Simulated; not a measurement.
# F12Rb4K2Cr2, PBE: a self-consistent calculation at fixed positions

Program: an electronic-structure code (development build), plane waves with its own PAW datasets. The cell is a slab in vacuum. It was generated, and needn't be a real material.

## Input

Lengths are in Å, energies in eV and positions fractional. Keys for the starting density, mixing and convergence are left out.

```yaml
crystal:
  lattice:
    - [6.382163, 0.0, 0.0]
    - [3.2162, 5.555284, 0.0]
    - [0.0, 0.0, 22.854377]
  atoms:
    - { symbol: F, position: [0.264837, 0.810085, 0.023484] }
    - { symbol: F, position: [0.566582, 0.161551, 0.250359] }
    - { symbol: F, position: [0.451582, 0.46265, 0.152636] }
    - { symbol: F, position: [0.742137, 0.822496, 0.377982] }
    - { symbol: F, position: [0.008151, 0.455151, 0.149192] }
    - { symbol: F, position: [0.329307, 0.81055, 0.377636] }
    - { symbol: F, position: [0.816887, 0.817195, 0.026728] }
    - { symbol: F, position: [0.172648, 0.154754, 0.252061] }
    - { symbol: F, position: [0.799188, 0.269397, 0.024584] }
    - { symbol: F, position: [0.147661, 0.594162, 0.248645] }
    - { symbol: F, position: [0.448985, 0.024907, 0.155839] }
    - { symbol: F, position: [0.769371, 0.33917, 0.385637] }
    - { symbol: Rb, position: [0.296474, 0.310448, 0.036786] }
    - { symbol: Rb, position: [0.633065, 0.642286, 0.257089] }
    - { symbol: Rb, position: [0.969981, 0.967204, 0.141971] }
    - { symbol: Rb, position: [0.307369, 0.306325, 0.378958] }
    - { symbol: K, position: [0.613488, 0.641528, 0.086353] }
    - { symbol: K, position: [0.961273, 0.976923, 0.319325] }
    - { symbol: Cr, position: [0.311285, 0.27285, 0.19471] }
    - { symbol: Cr, position: [0.657946, 0.62306, 0.42507] }
kpoints:
  mp_grid: { grid: [3, 3, 1], shift: [0.0, 0.5, 0.0] }
magnetization:
  spin_polarized: false
scf:
  occupations: { method: fermi_dirac }
  lower_state_search: "off"
hamiltonian:
  pseudopotentials: { kind: paw }
  xc: pbe
basis:
  ecutwfc: 420
```

## Result

- Free energy: -32609.2435 eV per cell, -1630.4622 eV per atom (its zero depends on the PAW datasets)
- Energy extrapolated to zero smearing: -32608.7309 eV per cell
- Valence electrons: 166
- k-points at the start of the run: 5
- Spin: not polarised

Electrons near each atom are the smooth valence density's integral over a sphere (radii in Å: F 0.96, Rb 1.40, K 1.40, Cr 1.40). The spheres may overlap, only waves up to 11 Å⁻¹ are summed, and the values aren't ionic charges.

| Atom | Electrons |
|---|---|
| F 1 | 6.55 |
| F 2 | 6.70 |
| F 3 | 6.66 |
| F 4 | 6.69 |
| F 5 | 6.67 |
| F 6 | 6.66 |
| F 7 | 6.54 |
| F 8 | 6.69 |
| F 9 | 6.54 |
| F 10 | 6.66 |
| F 11 | 6.80 |
| F 12 | 6.71 |
| Rb 13 | 7.43 |
| Rb 14 | 7.43 |
| Rb 15 | 7.43 |
| Rb 16 | 7.43 |
| K 17 | 7.95 |
| K 18 | 7.90 |
| Cr 19 | 14.61 |
| Cr 20 | 13.44 |

Long-wave Fourier components of the smooth valence density, as its integral over the cell times exp(-iG·r), in electrons:

| h k l | d, Å | Re | Im |
|---|---|---|---|
| 0 0 1 | 22.854 | 21.3 | -111 |
| 0 0 2 | 11.427 | -12.6 | -6.59 |
| 0 0 3 | 7.618 | 11.3 | -28.6 |
| 0 0 4 | 5.714 | -7.79 | 10.1 |
| 0 1 0 | 5.555 | -8.51 | -1.98 |
| 1 1 0 | 5.545 | -11.8 | -5.09 |
| 1 0 0 | 5.523 | -15.1 | -0.63 |
| 0 1 1 | 5.398 | -5.27 | -5.50 |
| 0 1 -1 | 5.398 | 10.9 | -13.2 |
| 1 1 1 | 5.389 | 0.97 | 25.3 |
| 1 1 -1 | 5.389 | -2.96 | -0.04 |
| 1 0 1 | 5.369 | -4.13 | -2.44 |
| 1 0 -1 | 5.369 | 11.6 | -22.8 |
| 0 1 2 | 4.996 | -20.2 | 21.1 |

This state isn't known to be the ground state.
